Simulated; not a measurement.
# Rh6H2, r2SCAN: a self-consistent calculation at fixed positions

Program: an electronic-structure code (development build), plane waves with its own PAW datasets. The cell is a known structure type with other elements put in, at an estimated volume. It was generated, and needn't be a real material.

## Input

Lengths are in Å, energies in eV and positions fractional. Keys for the starting density, mixing and convergence are left out.

```yaml
crystal:
  lattice:
    - [2.549487, 4.415842, 0.0]
    - [-2.549487, 4.415842, 0.0]
    - [0.0, 0.0, 4.103081]
  atoms:
    - { symbol: Rh, position: [0.833, 0.833, 0.25] }
    - { symbol: Rh, position: [0.167, 0.666, 0.75] }
    - { symbol: Rh, position: [0.334, 0.833, 0.25] }
    - { symbol: Rh, position: [0.167, 0.167, 0.75] }
    - { symbol: Rh, position: [0.833, 0.334, 0.25] }
    - { symbol: Rh, position: [0.666, 0.167, 0.75] }
    - { symbol: H, position: [0.3333, 0.3334, 0.25] }
    - { symbol: H, position: [0.6666, 0.6667, 0.75] }
kpoints:
  mp_grid: { grid: [4, 4, 5], shift: [0.0, 0.0, 0.0] }
magnetization:
  spin_polarized: false
scf:
  occupations: { method: fermi_dirac, width: 0.118 }
  lower_state_search: "off"
hamiltonian:
  pseudopotentials: { kind: paw }
  xc: r2scan
basis:
  ecutwfc: 500
```

## Result

- Free energy: -38518.0938 eV per cell, -4814.7617 eV per atom (its zero depends on the PAW datasets)
- Energy extrapolated to zero smearing: -38517.8811 eV per cell
- Valence electrons: 104
- k-points at the start of the run: 21
- Spin: not polarised

Electrons near each atom are the smooth valence density's integral over a sphere (radii in Å: Rh 1.40, H 0.66). The spheres may overlap, only waves up to 11 Å⁻¹ are summed, and the values aren't ionic charges.

| Atom | Electrons |
|---|---|
| Rh 1 | 16.62 |
| Rh 2 | 16.62 |
| Rh 3 | 16.62 |
| Rh 4 | 16.62 |
| Rh 5 | 16.62 |
| Rh 6 | 16.62 |
| H 7 | 0.46 |
| H 8 | 0.46 |

Long-wave Fourier components of the smooth valence density, as its integral over the cell times exp(-iG·r), in electrons:

| h k l | d, Å | Re | Im |
|---|---|---|---|
| 1 1 0 | 4.416 | 12.6 | 0.00 |
| 0 1 0 | 4.416 | 12.6 | 0.00 |
| 1 0 0 | 4.416 | 12.6 | 0.00 |
| 1 1 1 | 3.006 | -17.6 | 0.00 |
| 1 1 -1 | 3.006 | 17.6 | 0.00 |
| 0 1 1 | 3.006 | 17.6 | 0.00 |
| 0 1 -1 | 3.006 | -17.6 | 0.00 |
| 1 0 1 | 3.006 | 17.6 | 0.00 |
| 1 0 -1 | 3.006 | -17.6 | 0.00 |
| 1 2 0 | 2.550 | -17.3 | 0.00 |
| 2 1 0 | 2.550 | -17.3 | 0.00 |
| 1 -1 0 | 2.550 | -17.3 | 0.00 |
| 2 2 0 | 2.208 | -23.5 | 0.00 |
| 0 2 0 | 2.208 | -23.5 | 0.00 |

This state isn't known to be the ground state.
